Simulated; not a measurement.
# S2Si2Zr2, PBE: a self-consistent calculation at fixed positions

Program: an electronic-structure code (development build), plane waves with its own PAW datasets. The cell is strained, with displaced atoms. It was generated, and needn't be a real material.

## Input

Lengths are in Å, energies in eV and positions fractional. Keys for the starting density, mixing and convergence are left out.

```yaml
crystal:
  lattice:
    - [3.46185, -0.102096, -0.115977]
    - [-0.102096, 3.619162, -0.011079]
    - [-0.263599, -0.025181, 8.123445]
  atoms:
    - { symbol: S, position: [0.019628, 0.559829, 0.619175] }
    - { symbol: S, position: [0.544406, 0.022812, 0.404617] }
    - { symbol: Si, position: [0.052316, 0.996397, 0.021243] }
    - { symbol: Si, position: [0.4687, 0.513132, 0.026876] }
    - { symbol: Zr, position: [0.971026, 0.45676, 0.277613] }
    - { symbol: Zr, position: [0.414495, 0.994095, 0.72264] }
kpoints:
  mp_grid: { grid: [5, 5, 3], shift: [0.5, 0.0, 0.0] }
magnetization:
  spin_polarized: false
scf:
  occupations: { method: fermi_dirac, width: 0.013 }
  lower_state_search: "off"
hamiltonian:
  pseudopotentials: { kind: paw }
  xc: pbe
basis:
  ecutwfc: 420
```

## Result

- Free energy: -11448.1534 eV per cell, -1908.0256 eV per atom (its zero depends on the PAW datasets)
- Energy extrapolated to zero smearing: -11448.1531 eV per cell
- Valence electrons: 44
- k-points at the start of the run: 38
- Spin: not polarised

Electrons near each atom are the smooth valence density's integral over a sphere (radii in Å: S 1.32, Si 1.40, Zr 1.40). The spheres may overlap, only waves up to 11 Å⁻¹ are summed, and the values aren't ionic charges.

| Atom | Electrons |
|---|---|
| S 1 | 5.71 |
| S 2 | 5.54 |
| Si 3 | 3.66 |
| Si 4 | 3.71 |
| Zr 5 | 10.23 |
| Zr 6 | 10.31 |

Long-wave Fourier components of the smooth valence density, as its integral over the cell times exp(-iG·r), in electrons:

| h k l | d, Å | Re | Im |
|---|---|---|---|
| 0 0 1 | 8.110 | -5.31 | -0.41 |
| 0 0 2 | 4.055 | -9.32 | -1.45 |
| 0 1 0 | 3.615 | 0.45 | -0.71 |
| 1 0 0 | 3.452 | 0.95 | -2.64 |
| 0 1 -1 | 3.313 | 2.59 | -9.21 |
| 0 1 1 | 3.290 | -3.50 | 9.02 |
| 1 0 -1 | 3.255 | -5.07 | 7.24 |
| 1 0 1 | 3.103 | 4.88 | -8.32 |
| 1 0 -2 | 2.719 | 0.97 | 2.28 |
| 0 1 -2 | 2.710 | -1.26 | 0.43 |
| 0 0 3 | 2.703 | 8.20 | -1.11 |
| 0 1 2 | 2.686 | 2.17 | 1.81 |
| 1 -1 0 | 2.572 | -11.8 | -2.18 |
| 1 0 2 | 2.547 | -3.14 | 0.76 |

This state isn't known to be the ground state.
